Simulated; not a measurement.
# Bi4Fe4O12, PBE: a self-consistent calculation at fixed positions

Program: an electronic-structure code (development build), plane waves with its own PAW datasets. The cell matches entry 4336776 of the Crystallography Open Database, at 1.030 times its volume per atom.

## Input

Lengths are in Å, energies in eV and positions fractional. Keys for the starting density, mixing and convergence are left out.

```yaml
crystal:
  lattice:
    - [2.81351251, -1.62438948, 9.31493843]
    - [-2.81351251, 1.62437938, 4.65746922]
    - [2.81351251, 4.87314824, 0.0]
  atoms:
    - { symbol: Bi, position: [0.0, 0.0, 0.0] }
    - { symbol: Bi, position: [0.5, 0.0, 0.5] }
    - { symbol: Bi, position: [0.0, 0.5, 0.5] }
    - { symbol: Bi, position: [0.5, 0.5, 0.0] }
    - { symbol: Fe, position: [0.2205, 0.2205, 0.0], spin: 4.0 }
    - { symbol: Fe, position: [0.7205, 0.2205, 0.5], spin: -4.0 }
    - { symbol: Fe, position: [0.2205, 0.7205, 0.5], spin: 4.0 }
    - { symbol: Fe, position: [0.7205, 0.7205, 0.0], spin: -4.0 }
    - { symbol: O, position: [0.1652, 0.5244, 0.2322] }
    - { symbol: O, position: [0.6652, 0.5244, 0.7322] }
    - { symbol: O, position: [0.2287, 0.3974, 0.7043] }
    - { symbol: O, position: [0.7287, 0.3974, 0.2043] }
    - { symbol: O, position: [0.4609, 0.933, 0.0635] }
    - { symbol: O, position: [0.9609, 0.933, 0.5635] }
    - { symbol: O, position: [0.1652, 0.0244, 0.2678] }
    - { symbol: O, position: [0.6652, 0.0244, 0.7678] }
    - { symbol: O, position: [0.2287, 0.8974, 0.7957] }
    - { symbol: O, position: [0.7287, 0.8974, 0.2957] }
    - { symbol: O, position: [0.4609, 0.433, 0.4365] }
    - { symbol: O, position: [0.9609, 0.433, 0.9365] }
kpoints:
  mp_grid: { grid: [3, 4, 3], shift: [0.0, 0.5, 0.5] }
magnetization:
  spin_polarized: true
scf:
  occupations: { method: fermi_dirac }
hamiltonian:
  pseudopotentials: { kind: paw }
  xc: pbe
basis:
  ecutwfc: 420
```

## Result

- Free energy: -74311.9625 eV per cell, -3715.5981 eV per atom (its zero depends on the PAW datasets)
- Energy extrapolated to zero smearing: -74311.9554 eV per cell
- Valence electrons: 196
- k-points at the start of the run: 18 (the crystal's symmetry wasn't imposed)
- Spin: collinear
- Total spin moment of the cell: about 0.0 μB

Electrons near each atom are the smooth valence density's integral over a sphere (radii in Å: Bi 1.40, Fe 1.40, O 0.95). The spheres may overlap, only waves up to 11 Å⁻¹ are summed, and the values aren't ionic charges. The spin moments are the program's own, from other spheres that don't overlap.

| Atom | Electrons | Spin moment, μB |
|---|---|---|
| Bi 1 | 12.63 | 0.00 |
| Bi 2 | 12.63 | 0.00 |
| Bi 3 | 12.63 | 0.00 |
| Bi 4 | 12.63 | 0.00 |
| Fe 5 | 15.80 | -3.50 |
| Fe 6 | 15.80 | -3.50 |
| Fe 7 | 15.80 | 3.50 |
| Fe 8 | 15.80 | 3.50 |
| O 9 | 5.65 | -0.07 |
| O 10 | 5.65 | -0.07 |
| O 11 | 5.65 | -0.07 |
| O 12 | 5.65 | -0.07 |
| O 13 | 5.65 | -0.07 |
| O 14 | 5.65 | -0.07 |
| O 15 | 5.65 | 0.07 |
| O 16 | 5.65 | 0.07 |
| O 17 | 5.65 | 0.07 |
| O 18 | 5.65 | 0.07 |
| O 19 | 5.65 | 0.07 |
| O 20 | 5.65 | 0.07 |

Long-wave Fourier components of the smooth valence density, as its integral over the cell times exp(-iG·r), in electrons:

| h k l | d, Å | Re | Im |
|---|---|---|---|
| 1 1 -1 | 3.997 | -19.5 | -32.2 |
| 2 0 0 | 3.997 | -19.5 | -32.2 |
| 1 1 1 | 3.997 | -19.5 | -32.2 |
| 3 1 -1 | 2.839 | 52.9 | 17.3 |
| 2 2 0 | 2.839 | 52.9 | 17.3 |
| 3 1 1 | 2.839 | 52.9 | 17.3 |
| 1 -1 -1 | 2.813 | 53.3 | 0.00 |
| 0 0 2 | 2.813 | 53.3 | 0.00 |
| 1 -1 1 | 2.813 | 53.3 | 0.00 |
| 2 1 -2 | 2.408 | -17.7 | 13.6 |
| 3 0 -1 | 2.408 | 17.7 | -13.6 |
| 1 2 -1 | 2.408 | 17.7 | -13.6 |
| 3 0 1 | 2.408 | -17.7 | 13.6 |
| 1 2 1 | 2.408 | -17.7 | 13.6 |

This state isn't known to be the ground state.
